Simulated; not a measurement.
# RbCoF3, PBE with spin-orbit coupling: a self-consistent calculation at fixed positions

Program: an electronic-structure code (development build), plane waves with its own PAW datasets. The cell is a known structure type with other elements put in, at an estimated volume. It was generated, and needn't be a real material.

## Input

Lengths are in Å, energies in eV and positions fractional. Keys for the starting density, mixing and convergence are left out.

```yaml
crystal:
  lattice:
    - [-3.99745868, 0.0, 0.0]
    - [0.0, -2.91548182, 2.93633235]
    - [0.0, 2.91548182, 2.93633235]
  atoms:
    - { symbol: Rb, position: [0.0, 0.0, 0.0] }
    - { symbol: Co, position: [0.5, 0.5206, 0.5206], spin: 3, spin_axis: [0.96357, 0.26728, -0.00989] }
    - { symbol: F, position: [0.0, 0.4644, 0.4644] }
    - { symbol: F, position: [0.5, 0.9632, 0.4906] }
    - { symbol: F, position: [0.5, 0.4906, 0.9632] }
kpoints:
  mp_grid: { grid: [5, 4, 4], shift: [0.5, 0.5, 0.5] }
magnetization:
  noncollinear: true
  spin_orbit: true
scf:
  occupations: { method: fermi_dirac }
hamiltonian:
  pseudopotentials: { kind: paw_fr }
  xc: pbe
basis:
  ecutwfc: 420
```

## Result

- Free energy: -10821.3548 eV per cell, -2164.2710 eV per atom (its zero depends on the PAW datasets)
- Energy extrapolated to zero smearing: -10821.3300 eV per cell
- Valence electrons: 47
- k-points at the start of the run: 80
- Spin: spinor wavefunctions
- Total spin moment of the cell: about (-2.1, 0.3, -2.1) μB

Electrons near each atom are the smooth valence density's integral over a sphere (radii in Å: Rb 1.40, Co 1.39, F 0.96). The spheres may overlap, only waves up to 11 Å⁻¹ are summed, and the values aren't ionic charges. The spin moments are the program's own, under a smooth weight round each atom that overlaps its neighbours', so an atom can show some of a neighbour's spin and they needn't add up to the total.

| Atom | Electrons | Spin moment (x, y, z), μB |
|---|---|---|
| Rb 1 | 7.51 | 0.00, 0.00, 0.00 |
| Co 2 | 16.87 | -1.78, 0.25, -1.84 |
| F 3 | 6.74 | -0.17, 0.02, -0.18 |
| F 4 | 6.75 | -0.20, 0.03, -0.20 |
| F 5 | 6.75 | -0.20, 0.03, -0.20 |

Long-wave Fourier components of the smooth valence density, as its integral over the cell times exp(-iG·r), in electrons:

| h k l | d, Å | Re | Im |
|---|---|---|---|
| 0 0 1 | 4.138 | -14.4 | 1.50 |
| 0 1 0 | 4.138 | -14.4 | 1.50 |
| 1 0 0 | 3.998 | -14.4 | 0.00 |
| 0 1 1 | 2.936 | 10.4 | -3.94 |
| 0 1 -1 | 2.916 | 11.0 | 0.00 |
| 1 0 1 | 2.875 | 10.9 | -3.69 |
| 1 0 -1 | 2.875 | 10.9 | 3.70 |
| 1 1 0 | 2.875 | 10.9 | -3.69 |
| 1 -1 0 | 2.875 | 10.9 | 3.70 |
| 1 1 1 | 2.366 | 5.54 | 7.56 |
| 1 -1 -1 | 2.366 | 5.50 | -7.56 |
| 1 1 -1 | 2.356 | 5.82 | -0.01 |
| 1 -1 1 | 2.356 | 5.82 | -0.01 |
| 0 0 2 | 2.069 | 23.1 | 1.60 |

This state isn't known to be the ground state.
